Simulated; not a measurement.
# Te6Er2, PBEsol: a self-consistent calculation at fixed positions

Program: an electronic-structure code (development build), plane waves with its own PAW datasets. The cell is a known structure type with other elements put in, then strained and with its atoms displaced. It was generated, and needn't be a real material.

## Input

Lengths are in Å, energies in eV and positions fractional. Keys for the starting density, mixing and convergence are left out.

```yaml
crystal:
  lattice:
    - [4.33547, 0.020389, 0.016186]
    - [2.107188, -12.683417, -0.346766]
    - [-0.01623, -0.119818, -4.060946]
  atoms:
    - { symbol: Te, position: [0.007379, 0.853588, 0.246889] }
    - { symbol: Te, position: [0.864253, 0.140416, 0.742379] }
    - { symbol: Er, position: [0.085899, 0.663721, 0.745105] }
    - { symbol: Er, position: [0.765234, 0.332804, 0.251712] }
    - { symbol: Te, position: [0.35792, 0.140577, 0.244494] }
    - { symbol: Te, position: [0.492218, 0.85643, 0.747378] }
    - { symbol: Te, position: [0.220796, 0.408601, 0.745883] }
    - { symbol: Te, position: [0.623368, 0.596004, 0.252314] }
kpoints:
  mp_grid: { grid: [4, 2, 5], shift: [0.5, 0.0, 0.5] }
magnetization:
  spin_polarized: false
scf:
  occupations: { method: fermi_dirac }
  lower_state_search: "off"
hamiltonian:
  pseudopotentials: { kind: paw }
  xc: pbesol
basis:
  ecutwfc: 420
```

## Result

- Free energy: -65360.8584 eV per cell, -8170.1073 eV per atom (its zero depends on the PAW datasets)
- Energy extrapolated to zero smearing: -65360.2945 eV per cell
- Valence electrons: 140
- k-points at the start of the run: 20
- Spin: not polarised

Electrons near each atom are the smooth valence density's integral over a sphere (radii in Å: Te 1.40, Er 1.40). The spheres may overlap, only waves up to 11 Å⁻¹ are summed, and the values aren't ionic charges.

| Atom | Electrons |
|---|---|
| Te 1 | 14.13 |
| Te 2 | 14.12 |
| Er 3 | 20.01 |
| Er 4 | 19.99 |
| Te 5 | 14.10 |
| Te 6 | 14.10 |
| Te 7 | 14.17 |
| Te 8 | 14.17 |

Long-wave Fourier components of the smooth valence density, as its integral over the cell times exp(-iG·r), in electrons:

| h k l | d, Å | Re | Im |
|---|---|---|---|
| 0 1 0 | 12.677 | -8.83 | 0.68 |
| 0 2 0 | 6.339 | -20.6 | -1.08 |
| 1 0 0 | 4.280 | 10.6 | 3.52 |
| 1 1 0 | 4.267 | 8.90 | 3.26 |
| 0 3 0 | 4.226 | -3.14 | -0.87 |
| 0 0 1 | 4.056 | -1.32 | 0.00 |
| 0 1 1 | 3.929 | -15.5 | -0.41 |
| 1 -1 0 | 3.872 | -15.0 | -6.83 |
| 1 2 0 | 3.843 | -13.5 | -8.01 |
| 0 1 -1 | 3.800 | 16.6 | 0.26 |
| 0 2 1 | 3.509 | 8.16 | 1.91 |
| 0 2 -1 | 3.331 | -7.73 | -1.17 |
| 1 -2 0 | 3.310 | -5.51 | -3.05 |
| 1 3 0 | 3.280 | -3.55 | -0.14 |

This state isn't known to be the ground state.
